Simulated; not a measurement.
# La2PdO4, PBE: a self-consistent calculation at fixed positions

Program: an electronic-structure code (development build), plane waves with its own PAW datasets. The cell is disordered. It was generated, and needn't be a real material.

## Input

Lengths are in Å, energies in eV and positions fractional. Keys for the starting density, mixing and convergence are left out.

```yaml
crystal:
  lattice:
    - [4.795348, 0.184227, 0.077349]
    - [0.547114, 5.351698, -0.684548]
    - [1.375585, 0.536804, 4.110716]
  atoms:
    - { symbol: La, position: [0.418026, 0.674417, 0.746068] }
    - { symbol: La, position: [0.75039, 0.973539, 0.09605] }
    - { symbol: Pd, position: [0.206034, 0.233959, 0.056578] }
    - { symbol: O, position: [0.915364, 0.522307, 0.947636] }
    - { symbol: O, position: [0.837396, 0.330486, 0.705683] }
    - { symbol: O, position: [0.286935, 0.454603, 0.360202] }
    - { symbol: O, position: [0.487436, 0.230635, 0.582622] }
kpoints:
  mp_grid: { grid: [4, 4, 5], shift: [0.0, 0.5, 0.0] }
magnetization:
  spin_polarized: false
scf:
  occupations: { method: fermi_dirac }
  lower_state_search: "off"
hamiltonian:
  pseudopotentials: { kind: paw }
  xc: pbe
basis:
  ecutwfc: 420
```

## Result

- Free energy: -21737.9145 eV per cell, -3105.4164 eV per atom (its zero depends on the PAW datasets)
- Energy extrapolated to zero smearing: -21737.8812 eV per cell
- Valence electrons: 64
- k-points at the start of the run: 40
- Spin: not polarised

Electrons near each atom are the smooth valence density's integral over a sphere (radii in Å: La 1.40, Pd 1.40, O 0.95). The spheres may overlap, only waves up to 11 Å⁻¹ are summed, and the values aren't ionic charges.

| Atom | Electrons |
|---|---|
| La 1 | 8.35 |
| La 2 | 8.42 |
| Pd 3 | 17.68 |
| O 4 | 5.59 |
| O 5 | 5.46 |
| O 6 | 5.56 |
| O 7 | 5.54 |

Long-wave Fourier components of the smooth valence density, as its integral over the cell times exp(-iG·r), in electrons:

| h k l | d, Å | Re | Im |
|---|---|---|---|
| 0 1 0 | 5.372 | -7.08 | -18.5 |
| 1 0 0 | 4.483 | -1.04 | -9.17 |
| 0 0 1 | 4.116 | 13.9 | 2.80 |
| 1 0 1 | 3.709 | 4.73 | -6.62 |
| 1 1 0 | 3.692 | -12.0 | 1.09 |
| 0 1 -1 | 3.287 | 6.84 | 0.67 |
| 0 1 1 | 3.248 | 0.80 | -9.34 |
| 1 -1 0 | 3.237 | 6.50 | 7.79 |
| 1 1 1 | 3.204 | -5.99 | 0.62 |
| 1 -1 1 | 2.920 | 12.6 | -7.86 |
| 0 2 0 | 2.686 | -7.64 | -0.57 |
| 1 0 -1 | 2.627 | 16.3 | -1.05 |
| 1 2 0 | 2.452 | -0.48 | 12.0 |
| 1 1 -1 | 2.444 | -18.1 | -13.2 |

This state isn't known to be the ground state.
